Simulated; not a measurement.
# V6Zr2, PBE: a self-consistent calculation at fixed positions

Program: an electronic-structure code (development build), plane waves with its own PAW datasets. The cell is a known structure type with other elements put in, at an estimated volume. It was generated, and needn't be a real material.

## Input

Lengths are in Å, energies in eV and positions fractional. Keys for the starting density, mixing and convergence are left out.

```yaml
crystal:
  lattice:
    - [0.0, 3.98676516, 0.0]
    - [3.98676516, 0.0, 0.0]
    - [1.99338258, 1.99338258, -8.5994311]
  atoms:
    - { symbol: V, position: [0.5, 0.0, 0.0], spin: 2, spin_axis: [0.18166, 0.59402, -0.78367] }
    - { symbol: V, position: [0.0, 0.5, 0.0], spin: 2, spin_axis: [-0.21707, 0.27566, 0.93642] }
    - { symbol: V, position: [0.75, 0.25, 0.5], spin: 2, spin_axis: [0.18166, 0.59402, -0.78367] }
    - { symbol: V, position: [0.25, 0.75, 0.5], spin: 2, spin_axis: [-0.21707, 0.27566, 0.93642] }
    - { symbol: V, position: [0.3751, 0.3751, 0.2498], spin: 2, spin_axis: [0.18166, 0.59402, -0.78367] }
    - { symbol: V, position: [0.6249, 0.6249, 0.7502], spin: 2, spin_axis: [-0.21707, 0.27566, 0.93642] }
    - { symbol: Zr, position: [0.1191, 0.1191, 0.7618] }
    - { symbol: Zr, position: [0.8809, 0.8809, 0.2382] }
kpoints:
  mp_grid: { grid: [5, 5, 2], shift: [0.0, 0.0, 0.0] }
magnetization:
  noncollinear: true
  spin_orbit: false
scf:
  occupations: { method: fermi_dirac, width: 0.0135 }
hamiltonian:
  pseudopotentials: { kind: paw }
  xc: pbe
basis:
  ecutwfc: 420
```

## Result

- Free energy: -25839.0902 eV per cell, -3229.8863 eV per atom (its zero depends on the PAW datasets)
- Energy extrapolated to zero smearing: -25839.0875 eV per cell
- Valence electrons: 102
- k-points at the start of the run: 26
- Spin: spinor wavefunctions
- Total spin moment of the cell: about (-0.3, -0.3, 1.3) μB

Electrons near each atom are the smooth valence density's integral over a sphere (radii in Å: V 1.40, Zr 1.40). The spheres may overlap, only waves up to 11 Å⁻¹ are summed, and the values aren't ionic charges. The spin moments are the program's own, under a smooth weight round each atom that overlaps its neighbours', so an atom can show some of a neighbour's spin and they needn't add up to the total.

| Atom | Electrons | Spin moment (x, y, z), μB |
|---|---|---|
| V 1 | 12.18 | 0.06, -0.43, -0.28 |
| V 2 | 12.18 | 0.02, 0.52, -0.10 |
| V 3 | 12.05 | 0.12, -0.60, -0.52 |
| V 4 | 12.05 | 0.04, 0.78, -0.18 |
| V 5 | 12.14 | -0.23, -0.23, 0.98 |
| V 6 | 12.14 | -0.24, -0.24, 1.02 |
| Zr 7 | 10.25 | -0.01, -0.01, 0.04 |
| Zr 8 | 10.25 | -0.01, -0.01, 0.04 |

Long-wave Fourier components of the smooth valence density, as its integral over the cell times exp(-iG·r), in electrons:

| h k l | d, Å | Re | Im |
|---|---|---|---|
| 0 0 1 | 8.599 | 1.65 | 0.00 |
| 0 0 2 | 4.300 | 4.14 | 0.00 |
| 0 1 0 | 3.884 | -2.60 | 0.00 |
| 0 1 1 | 3.884 | -2.60 | 0.00 |
| 1 0 0 | 3.884 | -2.60 | 0.00 |
| 1 0 1 | 3.884 | -2.60 | 0.00 |
| 0 1 2 | 3.273 | 4.34 | 0.00 |
| 0 1 -1 | 3.273 | 4.34 | 0.00 |
| 1 0 2 | 3.273 | 4.34 | 0.00 |
| 1 0 -1 | 3.273 | 4.34 | 0.00 |
| 0 0 3 | 2.866 | -2.56 | 0.00 |
| 1 1 1 | 2.819 | -4.87 | 0.00 |
| 1 -1 0 | 2.819 | -4.86 | 0.00 |
| 1 1 0 | 2.679 | 0.76 | 0.00 |

This state isn't known to be the ground state.
